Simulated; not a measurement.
# Cs2Os2Br6, BLYP: a self-consistent calculation at fixed positions

Program: an electronic-structure code (development build), plane waves with its own PAW datasets. The cell is a known structure type with other elements put in, at an estimated volume. It was generated, and needn't be a real material.

## Input

Lengths are in Å, energies in eV and positions fractional. Keys for the starting density, mixing and convergence are left out.

```yaml
crystal:
  lattice:
    - [7.537208, 0.0, 0.0]
    - [-3.768604, 6.527416, 0.0]
    - [0.0, 0.0, 6.247548]
  atoms:
    - { symbol: Cs, position: [0.3333, 0.6667, 0.75] }
    - { symbol: Cs, position: [0.6666, 0.3333, 0.25] }
    - { symbol: Os, position: [0.0, 0.0, 0.0] }
    - { symbol: Os, position: [0.0, 0.0, 0.5] }
    - { symbol: Br, position: [0.15346, 0.30692, 0.25] }
    - { symbol: Br, position: [0.84654, 0.15346, 0.75] }
    - { symbol: Br, position: [0.69308, 0.84654, 0.25] }
    - { symbol: Br, position: [0.84654, 0.69308, 0.75] }
    - { symbol: Br, position: [0.15346, 0.84654, 0.25] }
    - { symbol: Br, position: [0.30692, 0.15346, 0.75] }
kpoints:
  mp_grid: { grid: [3, 3, 3], shift: [0.0, 0.0, 0.5] }
magnetization:
  spin_polarized: false
scf:
  occupations: { method: fermi_dirac }
  lower_state_search: "off"
hamiltonian:
  pseudopotentials: { kind: paw }
  xc: blyp
basis:
  ecutwfc: 420
```

## Result

- Free energy: -50971.0571 eV per cell, -5097.1057 eV per atom (its zero depends on the PAW datasets)
- Energy extrapolated to zero smearing: -50970.9788 eV per cell
- Valence electrons: 92
- k-points at the start of the run: 8
- Spin: not polarised

Electrons near each atom are the smooth valence density's integral over a sphere (radii in Å: Cs 1.40, Os 1.40, Br 1.40). The spheres may overlap, only waves up to 11 Å⁻¹ are summed, and the values aren't ionic charges.

| Atom | Electrons |
|---|---|
| Cs 1 | 6.68 |
| Cs 2 | 6.68 |
| Os 3 | 14.88 |
| Os 4 | 14.88 |
| Br 5 | 6.21 |
| Br 6 | 6.21 |
| Br 7 | 6.21 |
| Br 8 | 6.21 |
| Br 9 | 6.21 |
| Br 10 | 6.21 |

Long-wave Fourier components of the smooth valence density, as its integral over the cell times exp(-iG·r), in electrons:

| h k l | d, Å | Re | Im |
|---|---|---|---|
| 0 1 0 | 6.527 | 30.4 | 0.00 |
| 1 0 0 | 6.527 | 30.4 | 0.00 |
| 1 -1 0 | 6.527 | 30.4 | 0.00 |
| 0 1 1 | 4.513 | -2.44 | 0.00 |
| 0 1 -1 | 4.513 | 2.44 | 0.00 |
| 1 0 1 | 4.513 | 2.44 | 0.00 |
| 1 0 -1 | 4.513 | -2.44 | 0.00 |
| 1 -1 1 | 4.513 | -2.44 | 0.00 |
| 1 -1 -1 | 4.513 | 2.44 | 0.00 |
| 1 1 0 | 3.769 | 23.0 | 0.00 |
| 1 -2 0 | 3.769 | 23.0 | 0.00 |
| 2 -1 0 | 3.769 | 23.0 | 0.01 |
| 0 2 0 | 3.264 | 6.65 | 0.00 |
| 2 0 0 | 3.264 | 6.66 | 0.00 |

This state isn't known to be the ground state.
